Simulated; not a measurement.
# FPb, a composed functional: a self-consistent calculation at fixed positions

Program: an electronic-structure code (development build), plane waves with its own PAW datasets. The cell is a known structure type with other elements put in, at an estimated volume. It was generated, and needn't be a real material.

## Input

Lengths are in Å, energies in eV and positions fractional. Keys for the starting density, mixing and convergence are left out.

```yaml
crystal:
  lattice:
    - [3.227059, 0.0, 0.0]
    - [0.0, 3.227059, 0.0]
    - [0.0, 0.0, 4.005222]
  atoms:
    - { symbol: F, position: [0.0, 0.0, 0.0] }
    - { symbol: Pb, position: [0.5, 0.5, 0.5] }
kpoints:
  mp_grid: { grid: [4, 4, 3], shift: [0, 0, 0] }
magnetization:
  spin_polarized: false
scf:
  occupations: { method: fermi_dirac }
hamiltonian:
  pseudopotentials: { kind: paw }
  xc:
    exchange: pbe
    correlation: pbe
    exx: { coeff: 0.357, omega: 0.266 }
basis:
  ecutwfc: 420
```

## Result

The hybrid ran on the mesh above. Its free energy and density were then corrected to a 6×6×5 mesh, by adding the change that a PBE run showed between the two meshes.

- Free energy: -12719.0799 eV per cell, -6359.5400 eV per atom (its zero depends on the PAW datasets)
- Valence electrons: 21
- k-points at the start of the run: 12
- Spin: not polarised

Electrons near each atom are the smooth valence density's integral over a sphere (radii in Å: F 0.96, Pb 1.40). The spheres may overlap, only waves up to 11 Å⁻¹ are summed, and the values aren't ionic charges.

| Atom | Electrons |
|---|---|
| F 1 | 6.67 |
| Pb 2 | 11.79 |

Long-wave Fourier components of the smooth valence density, as its integral over the cell times exp(-iG·r), in electrons:

| h k l | d, Å | Re | Im |
|---|---|---|---|
| 0 0 1 | 4.005 | -3.29 | 0.00 |
| 0 1 0 | 3.227 | -2.10 | 0.00 |
| 1 0 0 | 3.227 | -2.10 | 0.00 |
| 0 1 1 | 2.513 | 11.1 | 0.00 |
| 0 1 -1 | 2.513 | 11.1 | 0.00 |
| 1 0 1 | 2.513 | 11.1 | 0.00 |
| 1 0 -1 | 2.513 | 11.1 | 0.00 |
| 1 1 0 | 2.282 | 9.80 | 0.00 |
| 1 -1 0 | 2.282 | 9.80 | 0.00 |
| 0 0 2 | 2.003 | 8.49 | 0.00 |
| 1 1 1 | 1.983 | -0.32 | 0.00 |
| 1 1 -1 | 1.983 | -0.32 | 0.00 |
| 1 -1 1 | 1.983 | -0.32 | 0.00 |
| 1 -1 -1 | 1.983 | -0.32 | 0.00 |

This state isn't known to be the ground state.
